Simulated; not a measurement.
# CaN2, PBE: a self-consistent calculation at fixed positions

Program: an electronic-structure code (development build), plane waves with its own PAW datasets. The cell is a known structure type with other elements put in, then strained and with its atoms displaced. It was generated, and needn't be a real material.

## Input

Lengths are in Å, energies in eV and positions fractional. Keys for the starting density, mixing and convergence are left out.

```yaml
crystal:
  lattice:
    - [1.5007, 2.831303, -0.0149]
    - [-1.595812, 2.886215, -0.028859]
    - [0.058108, -1.953628, 6.034278]
  atoms:
    - { symbol: Ca, position: [0.018057, 0.014714, 0.010737] }
    - { symbol: "N", position: [0.156917, 0.177361, 0.519553] }
    - { symbol: "N", position: [0.815985, 0.826221, 0.459972] }
kpoints:
  mp_grid: { grid: [7, 7, 3], shift: [0.5, 0.0, 0.0] }
magnetization:
  spin_polarized: false
scf:
  occupations: { method: fermi_dirac, width: 0.0903 }
  lower_state_search: "off"
hamiltonian:
  pseudopotentials: { kind: paw }
  xc: pbe
basis:
  ecutwfc: 420
```

## Result

- Free energy: -2578.9046 eV per cell, -859.6349 eV per atom (its zero depends on the PAW datasets)
- Energy extrapolated to zero smearing: -2578.8766 eV per cell
- Valence electrons: 20
- k-points at the start of the run: 74
- Spin: not polarised

Electrons near each atom are the smooth valence density's integral over a sphere (radii in Å: Ca 1.40, N 1.02). The spheres may overlap, only waves up to 11 Å⁻¹ are summed, and the values aren't ionic charges.

| Atom | Electrons |
|---|---|
| Ca 1 | 8.51 |
| N 2 | 4.35 |
| N 3 | 4.36 |

Long-wave Fourier components of the smooth valence density, as the integral over the cell of the density times exp(-iG·r), in electrons:

| h k l | d, Å | Re | Im |
|---|---|---|---|
| 0 0 1 | 6.019 | -0.63 | -1.14 |
| 0 0 2 | 3.010 | 11.5 | -0.03 |
| 1 1 -1 | 2.829 | 7.72 | -0.70 |
| 0 1 0 | 2.724 | 7.77 | -0.50 |
| 1 1 0 | 2.712 | 1.59 | -1.30 |
| 1 0 0 | 2.654 | 7.75 | -0.33 |
| 0 1 -1 | 2.652 | 1.44 | 0.15 |
| 1 0 -1 | 2.572 | 1.23 | -0.29 |
| 1 1 -2 | 2.431 | 3.50 | -0.26 |
| 0 1 1 | 2.340 | 3.08 | -0.78 |
| 1 0 1 | 2.307 | 2.85 | -1.00 |
| 1 1 1 | 2.224 | 7.17 | -0.68 |
| 0 1 -2 | 2.210 | 7.42 | -0.30 |
| 1 0 -2 | 2.154 | 7.31 | -0.07 |

This state isn't known to be the ground state.
